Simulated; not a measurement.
# Ge2BLi4, a composed functional: a self-consistent calculation at fixed positions

Program: an electronic-structure code (development build), plane waves with its own PAW datasets. The cell is strained, with displaced atoms. It was generated, and needn't be a real material.

## Input

Lengths are in Å, energies in eV and positions fractional. Keys for the starting density, mixing and convergence are left out.

```yaml
crystal:
  lattice:
    - [4.332592, -0.067473, -0.043347]
    - [-2.224729, 3.973562, 0.013305]
    - [-2.24512, 1.333782, 5.923741]
  atoms:
    - { symbol: Ge, position: [0.419006, 0.590005, 0.220178] }
    - { symbol: Ge, position: [0.265915, 0.736911, 0.793976] }
    - { symbol: B, position: [0.117404, 0.878722, 0.373263] }
    - { symbol: Li, position: [0.837142, 0.177022, 0.506967] }
    - { symbol: Li, position: [0.68773, 0.278391, 0.110946] }
    - { symbol: Li, position: [0.999257, 0.01479, 0.00049] }
    - { symbol: Li, position: [0.553519, 0.453997, 0.627539] }
kpoints:
  mp_grid: { grid: [5, 5, 3], shift: [0.5, 0.0, 0.5] }
magnetization:
  spin_polarized: false
scf:
  occupations: { method: fermi_dirac }
  lower_state_search: "off"
hamiltonian:
  pseudopotentials: { kind: paw }
  xc:
    exchange: { pbe: { weight: 1.0, kappa: 0.83, mu: 0.2048 } }
    correlation: { pbe: { weight: 1.0, beta: 0.064 } }
basis:
  ecutwfc: 420
```

## Result

- Free energy: -9550.3717 eV per cell, -1364.3388 eV per atom (its zero depends on the PAW datasets)
- Energy extrapolated to zero smearing: -9550.3251 eV per cell
- Valence electrons: 43
- k-points at the start of the run: 38
- Spin: not polarised

Electrons near each atom are the smooth valence density's integral over a sphere (radii in Å: Ge 1.40, B 1.15, Li 1.40). The spheres may overlap, only waves up to 11 Å⁻¹ are summed, and the values aren't ionic charges.

| Atom | Electrons |
|---|---|
| Ge 1 | 12.91 |
| Ge 2 | 12.90 |
| B 3 | 2.29 |
| Li 4 | 2.72 |
| Li 5 | 2.83 |
| Li 6 | 2.87 |
| Li 7 | 2.85 |

Long-wave Fourier components of the smooth valence density, as its integral over the cell times exp(-iG·r), in electrons:

| h k l | d, Å | Re | Im |
|---|---|---|---|
| 0 0 1 | 5.904 | 4.23 | -1.64 |
| 0 1 0 | 3.848 | -8.14 | 13.3 |
| 1 -1 -1 | 3.769 | -7.62 | 15.2 |
| 1 0 0 | 3.651 | -8.71 | -12.7 |
| 0 1 1 | 3.592 | -5.09 | 9.54 |
| 1 -1 0 | 3.507 | -4.31 | 9.08 |
| 1 0 -1 | 3.475 | -5.92 | -10.0 |
| 0 0 2 | 2.952 | -13.3 | -0.93 |
| 0 1 -1 | 2.950 | 3.87 | -2.06 |
| 1 -1 -2 | 2.926 | 2.79 | -1.23 |
| 1 0 1 | 2.833 | 3.58 | 2.26 |
| 0 1 2 | 2.627 | 4.19 | -9.00 |
| 1 0 -2 | 2.600 | 4.49 | 7.99 |
| 1 -1 1 | 2.585 | 4.38 | -9.37 |

This state isn't known to be the ground state.
